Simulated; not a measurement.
# Zr, PBE: a self-consistent calculation at fixed positions

Program: an electronic-structure code (development build), plane waves with its own PAW datasets. The cell matches entry 9008559 of the Crystallography Open Database, at 1.022 times its volume per atom.

## Input

Lengths are in Å, energies in eV and positions fractional. Keys for the starting density, mixing and convergence are left out.

```yaml
crystal:
  lattice:
    - [-1.823131, 1.823131, 1.823131]
    - [1.823131, -1.823131, 1.823131]
    - [1.823131, 1.823131, -1.823131]
  atoms:
    - { symbol: Zr, position: [0.0, 0.0, 0.0] }
kpoints:
  mp_grid: { grid: [7, 7, 7], shift: [0.0, 0.0, 0.0] }
magnetization:
  spin_polarized: false
scf:
  occupations: { method: fermi_dirac }
  lower_state_search: "off"
hamiltonian:
  pseudopotentials: { kind: paw }
  xc: pbe
basis:
  ecutwfc: 420
```

## Result

- Free energy: -4183.7383 eV per cell, -4183.7383 eV per atom (its zero depends on the PAW datasets)
- Energy extrapolated to zero smearing: -4183.6931 eV per cell
- Valence electrons: 12
- k-points at the start of the run: 20
- Spin: not polarised

Electrons near each atom are the smooth valence density's integral over a sphere (radii in Å: Zr 1.40). The spheres may overlap, only waves up to 11 Å⁻¹ are summed, and the values aren't ionic charges.

| Atom | Electrons |
|---|---|
| Zr 1 | 10.01 |

Long-wave Fourier components of the smooth valence density, as its integral over the cell times exp(-iG·r), in electrons:

| h k l | d, Å | Re | Im |
|---|---|---|---|
| 0 0 1 | 2.578 | 4.83 | 0.00 |
| 0 1 0 | 2.578 | 4.83 | 0.00 |
| 0 1 -1 | 2.578 | 4.83 | 0.00 |
| 1 0 0 | 2.578 | 4.83 | 0.00 |
| 1 0 -1 | 2.578 | 4.83 | 0.00 |
| 1 -1 0 | 2.578 | 4.83 | 0.00 |
| 1 1 -1 | 1.823 | 2.64 | 0.00 |
| 1 -1 1 | 1.823 | 2.64 | 0.00 |
| 1 -1 -1 | 1.823 | 2.64 | 0.00 |
| 2 -1 -1 | 1.489 | 1.39 | 0.00 |
| 0 1 1 | 1.489 | 1.39 | 0.00 |
| 0 1 -2 | 1.489 | 1.39 | 0.00 |
| 0 2 -1 | 1.489 | 1.39 | 0.00 |
| 1 0 1 | 1.489 | 1.39 | 0.00 |

This state isn't known to be the ground state.
